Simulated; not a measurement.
# Cr6Ir2, a composed functional: a self-consistent calculation at fixed positions

Program: an electronic-structure code (development build), plane waves with its own PAW datasets. The cell matches entry 1524369 of the Crystallography Open Database, at 0.973 times its volume per atom.

## Input

Lengths are in Å, energies in eV and positions fractional. Keys for the starting density, mixing and convergence are left out.

```yaml
crystal:
  lattice:
    - [4.64279, 0.0, 0.0]
    - [0.0, 4.64279, 0.0]
    - [0.0, 0.0, 4.64279]
  atoms:
    - { symbol: Cr, position: [0.25, 0.0, 0.5] }
    - { symbol: Cr, position: [0.5, 0.75, 0.0] }
    - { symbol: Cr, position: [0.75, 0.0, 0.5] }
    - { symbol: Cr, position: [0.5, 0.25, 0.0] }
    - { symbol: Cr, position: [0.0, 0.5, 0.75] }
    - { symbol: Cr, position: [0.0, 0.5, 0.25] }
    - { symbol: Ir, position: [0.0, 0.0, 0.0] }
    - { symbol: Ir, position: [0.5, 0.5, 0.5] }
kpoints:
  mp_grid: { grid: [2, 2, 2], shift: [0, 0, 0] }
magnetization:
  spin_polarized: false
scf:
  occupations: { method: gaussian, width: 0.1943 }
hamiltonian:
  pseudopotentials: { kind: paw }
  xc:
    exchange: hjs_pbesol
    correlation: pbesol
    exx: { coeff: 0.286, omega: 0.221 }
basis:
  ecutwfc: 420
```

## Result

The hybrid ran on the mesh above. Its free energy and density were then corrected to a 4×4×4 mesh, by adding the change that a PBEsol run showed between the two meshes.

- Free energy: -43819.6860 eV per cell, -5477.4608 eV per atom (its zero depends on the PAW datasets)
- Valence electrons: 118
- k-points at the start of the run: 4
- Spin: not polarised

Electrons near each atom are the smooth valence density's integral over a sphere (radii in Å: Cr 1.40, Ir 1.40). The spheres may overlap, only waves up to 11 Å⁻¹ are summed, and the values aren't ionic charges.

| Atom | Electrons |
|---|---|
| Cr 1 | 13.92 |
| Cr 2 | 13.92 |
| Cr 3 | 13.92 |
| Cr 4 | 13.92 |
| Cr 5 | 13.92 |
| Cr 6 | 13.92 |
| Ir 7 | 16.37 |
| Ir 8 | 16.37 |

Long-wave Fourier components of the smooth valence density, as its integral over the cell times exp(-iG·r), in electrons:

| h k l | d, Å | Re | Im |
|---|---|---|---|
| 0 1 1 | 3.283 | 1.66 | 0.00 |
| 0 1 -1 | 3.283 | 1.66 | 0.00 |
| 1 0 1 | 3.283 | 1.66 | 0.00 |
| 1 0 -1 | 3.283 | 1.66 | 0.00 |
| 1 1 0 | 3.283 | 1.66 | 0.00 |
| 1 -1 0 | 3.283 | 1.66 | 0.00 |
| 0 0 2 | 2.321 | 29.9 | 0.00 |
| 0 2 0 | 2.321 | 29.9 | 0.00 |
| 2 0 0 | 2.321 | 29.9 | 0.00 |
| 0 1 2 | 2.076 | 27.0 | 0.00 |
| 0 1 -2 | 2.076 | 27.0 | 0.00 |
| 0 2 1 | 2.076 | -27.0 | 0.00 |
| 0 2 -1 | 2.076 | -27.0 | 0.00 |
| 1 0 2 | 2.076 | -27.0 | 0.00 |

This state isn't known to be the ground state.
